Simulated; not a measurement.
# Mn2Se2, r2SCAN +U: a self-consistent calculation at fixed positions

Program: an electronic-structure code (development build), plane waves with its own PAW datasets. The cell is a known structure type with other elements put in, then strained and with its atoms displaced. It was generated, and needn't be a real material.

## Input

Lengths are in Å, energies in eV and positions fractional. Keys for the starting density, mixing and convergence are left out.

```yaml
crystal:
  lattice:
    - [1.993045, 3.4195, 0.020713]
    - [-1.998186, 3.422468, -0.027912]
    - [0.079357, -0.006783, 6.47577]
  atoms:
    - { symbol: Mn, position: [0.655576, 0.665508, 0.999394], spin: 4.5 }
    - { symbol: Mn, position: [0.348118, 0.318085, 0.499494], spin: 4.5 }
    - { symbol: Se, position: [0.662307, 0.663202, 0.37364] }
    - { symbol: Se, position: [0.333357, 0.339946, 0.868641] }
kpoints:
  mp_grid: { grid: [5, 5, 3], shift: [0.5, 0.0, 0.5] }
magnetization:
  spin_polarized: true
scf:
  occupations: { method: fermi_dirac }
hamiltonian:
  pseudopotentials: { kind: paw }
  xc: r2scan
  hubbard:
    projectors: all-electron-ortho-atomic
    sites:
      - { species: Mn, l: d, u_eff: 4.34 }
      - { species: Se, l: p, u_eff: 0.0 }
    v: [{ species: [Mn, Se], l: [d, p], v: 1.49, r_cut: 2.845 }]
basis:
  ecutwfc: 500
```

## Result

- Free energy: -18766.5779 eV per cell, -4691.6445 eV per atom (its zero depends on the PAW datasets)
- Energy extrapolated to zero smearing: -18766.5779 eV per cell
- Valence electrons: 62
- k-points at the start of the run: 38
- Spin: collinear
- Total spin moment of the cell: about 0.0 μB

Electrons near each atom are the smooth valence density's integral over a sphere (radii in Å: Mn 1.40, Se 1.40). The spheres may overlap, only waves up to 11 Å⁻¹ are summed, and the values aren't ionic charges. The spin moments are the program's own, from other spheres that don't overlap.

| Atom | Electrons | Spin moment, μB |
|---|---|---|
| Mn 1 | 14.20 | -4.23 |
| Mn 2 | 14.24 | 4.23 |
| Se 3 | 15.39 | 0.02 |
| Se 4 | 15.40 | -0.02 |

Long-wave Fourier components of the smooth valence density, as its integral over the cell times exp(-iG·r), in electrons:

| h k l | d, Å | Re | Im |
|---|---|---|---|
| 0 0 1 | 6.474 | -0.34 | 0.33 |
| 0 1 0 | 3.449 | -22.8 | -0.40 |
| 1 0 0 | 3.445 | -24.8 | -0.03 |
| 1 1 0 | 3.421 | -21.3 | -0.45 |
| 0 0 2 | 3.237 | 20.4 | 23.1 |
| 0 1 -1 | 3.072 | -14.6 | 5.74 |
| 1 0 1 | 3.067 | 14.3 | 4.07 |
| 1 1 -1 | 3.027 | 14.9 | -4.65 |
| 1 1 1 | 3.022 | -13.3 | -4.97 |
| 0 1 1 | 3.017 | 12.5 | 5.17 |
| 1 0 -1 | 3.016 | -13.1 | 3.93 |
| 0 1 -2 | 2.387 | -7.57 | 9.78 |
| 1 0 2 | 2.383 | -9.55 | -8.83 |
| 1 1 -2 | 2.354 | -7.86 | 7.54 |

This state isn't known to be the ground state.
